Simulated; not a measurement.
# Bi2O4ClV, a composed functional: a self-consistent calculation at fixed positions

Program: an electronic-structure code (development build), plane waves with its own PAW datasets. The cell is a known structure type with other elements put in, then strained and with its atoms displaced. It was generated, and needn't be a real material.

## Input

Lengths are in Å, energies in eV and positions fractional. Keys for the starting density, mixing and convergence are left out.

```yaml
crystal:
  lattice:
    - [3.770192, 0.002695, -0.050905]
    - [0.002695, 3.604283, -0.014495]
    - [-0.12057, -0.034331, 8.838489]
  atoms:
    - { symbol: Bi, position: [0.538975, 0.489971, 0.719444] }
    - { symbol: Bi, position: [0.461259, 0.522441, 0.27203] }
    - { symbol: O, position: [0.525568, 0.000322, 0.838327] }
    - { symbol: O, position: [0.924236, 0.520178, 0.840125] }
    - { symbol: O, position: [0.46888, 0.002239, 0.136568] }
    - { symbol: O, position: [0.978062, 0.498314, 0.145727] }
    - { symbol: Cl, position: [0.961287, 0.949529, 0.492501] }
    - { symbol: V, position: [0.002906, 0.99742, 0.989145] }
kpoints:
  mp_grid: { grid: [5, 5, 2], shift: [0.5, 0.0, 0.5] }
magnetization:
  spin_polarized: false
scf:
  occupations: { method: fermi_dirac }
  lower_state_search: "off"
hamiltonian:
  pseudopotentials: { kind: paw }
  xc: { exchange: r2scan, correlation: pbe }
basis:
  ecutwfc: 500
```

## Result

- Free energy: -31093.0033 eV per cell, -3886.6254 eV per atom (its zero depends on the PAW datasets)
- Energy extrapolated to zero smearing: -31092.8881 eV per cell
- Valence electrons: 74
- k-points at the start of the run: 25
- Spin: not polarised

Electrons near each atom are the smooth valence density's integral over a sphere (radii in Å: Bi 1.40, O 0.95, Cl 1.28, V 1.40). The spheres may overlap, only waves up to 11 Å⁻¹ are summed, and the values aren't ionic charges.

| Atom | Electrons |
|---|---|
| Bi 1 | 13.43 |
| Bi 2 | 12.84 |
| O 3 | 5.82 |
| O 4 | 5.94 |
| O 5 | 5.76 |
| O 6 | 5.74 |
| Cl 7 | 6.26 |
| V 8 | 11.76 |

Long-wave Fourier components of the smooth valence density, as its integral over the cell times exp(-iG·r), in electrons:

| h k l | d, Å | Re | Im |
|---|---|---|---|
| 0 0 1 | 8.836 | 14.7 | 1.25 |
| 0 0 2 | 4.418 | -11.6 | -0.09 |
| 1 0 0 | 3.769 | -5.21 | 3.74 |
| 0 1 0 | 3.604 | -5.04 | 2.72 |
| 1 0 -1 | 3.501 | 14.4 | 0.34 |
| 1 0 1 | 3.433 | 0.64 | 0.00 |
| 0 1 -1 | 3.346 | 6.91 | -1.58 |
| 0 1 1 | 3.328 | 9.26 | -0.28 |
| 0 0 3 | 2.945 | -4.87 | -1.36 |
| 1 0 -2 | 2.907 | 26.5 | -2.33 |
| 1 0 2 | 2.830 | 22.5 | 1.40 |
| 0 1 -2 | 2.804 | 25.9 | -1.64 |
| 0 1 2 | 2.782 | 23.4 | 2.35 |
| 1 1 0 | 2.607 | 7.05 | -1.06 |

This state isn't known to be the ground state.
